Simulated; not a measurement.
# O6Bi2Ag2, r2SCAN: a self-consistent calculation at fixed positions

Program: an electronic-structure code (development build), plane waves with its own PAW datasets. The cell matches entry 1509237 of the Crystallography Open Database, at 1.028 times its volume per atom.

## Input

Lengths are in Å, energies in eV and positions fractional. Keys for the starting density, mixing and convergence are left out.

```yaml
crystal:
  lattice:
    - [5.693043, 0.0, 0.0]
    - [-2.846521, 4.93032, 0.0]
    - [0.0, -3.286877, 5.422237]
  atoms:
    - { symbol: O, position: [0.5375, 0.479, 0.7815] }
    - { symbol: O, position: [0.3025, 0.84, 0.7815] }
    - { symbol: O, position: [0.9415, 0.244, 0.7815] }
    - { symbol: O, position: [0.4625, 0.521, 0.2185] }
    - { symbol: O, position: [0.6975, 0.16, 0.2185] }
    - { symbol: O, position: [0.0585, 0.756, 0.2185] }
    - { symbol: Bi, position: [0.3404, 0.6808, 0.0212] }
    - { symbol: Bi, position: [0.6596, 0.3192, 0.9788] }
    - { symbol: Ag, position: [0.1312, 0.2624, 0.3936] }
    - { symbol: Ag, position: [0.8688, 0.7376, 0.6064] }
kpoints:
  mp_grid: { grid: [4, 4, 4], shift: [0.0, 0.0, 0.0] }
magnetization:
  spin_polarized: false
scf:
  occupations: { method: fermi_dirac, width: 0.1215 }
  lower_state_search: "off"
hamiltonian:
  pseudopotentials: { kind: paw }
  xc: r2scan
basis:
  ecutwfc: 500
```

## Result

- Free energy: -43432.4901 eV per cell, -4343.2490 eV per atom (its zero depends on the PAW datasets)
- Energy extrapolated to zero smearing: -43432.4605 eV per cell
- Valence electrons: 104
- k-points at the start of the run: 14
- Spin: not polarised

Electrons near each atom are the smooth valence density's integral over a sphere (radii in Å: O 0.95, Bi 1.40, Ag 1.40). The spheres may overlap, only waves up to 11 Å⁻¹ are summed, and the values aren't ionic charges.

| Atom | Electrons |
|---|---|
| O 1 | 5.64 |
| O 2 | 5.64 |
| O 3 | 5.64 |
| O 4 | 5.64 |
| O 5 | 5.64 |
| O 6 | 5.64 |
| Bi 7 | 13.01 |
| Bi 8 | 13.01 |
| Ag 9 | 17.81 |
| Ag 10 | 17.81 |

Long-wave Fourier components of the smooth valence density, as its integral over the cell times exp(-iG·r), in electrons:

| h k l | d, Å | Re | Im |
|---|---|---|---|
| 0 0 1 | 5.422 | 3.79 | 0.00 |
| 0 1 -1 | 4.718 | 5.86 | 0.00 |
| 1 0 0 | 4.718 | 5.86 | 0.00 |
| 1 -1 0 | 4.718 | 5.86 | 0.00 |
| 1 -1 1 | 4.216 | -15.3 | 0.00 |
| 1 0 -1 | 4.216 | -15.3 | 0.00 |
| 0 1 0 | 4.216 | -15.3 | 0.00 |
| 0 1 -2 | 3.137 | -33.7 | 0.00 |
| 1 0 1 | 3.137 | -33.7 | 0.00 |
| 1 -1 -1 | 3.137 | -33.7 | 0.00 |
| 1 1 -1 | 2.846 | 27.2 | 0.00 |
| 1 -2 1 | 2.846 | 27.2 | 0.00 |
| 2 -1 0 | 2.846 | 27.2 | 0.00 |
| 0 1 1 | 2.715 | -15.6 | 0.00 |

This state isn't known to be the ground state.
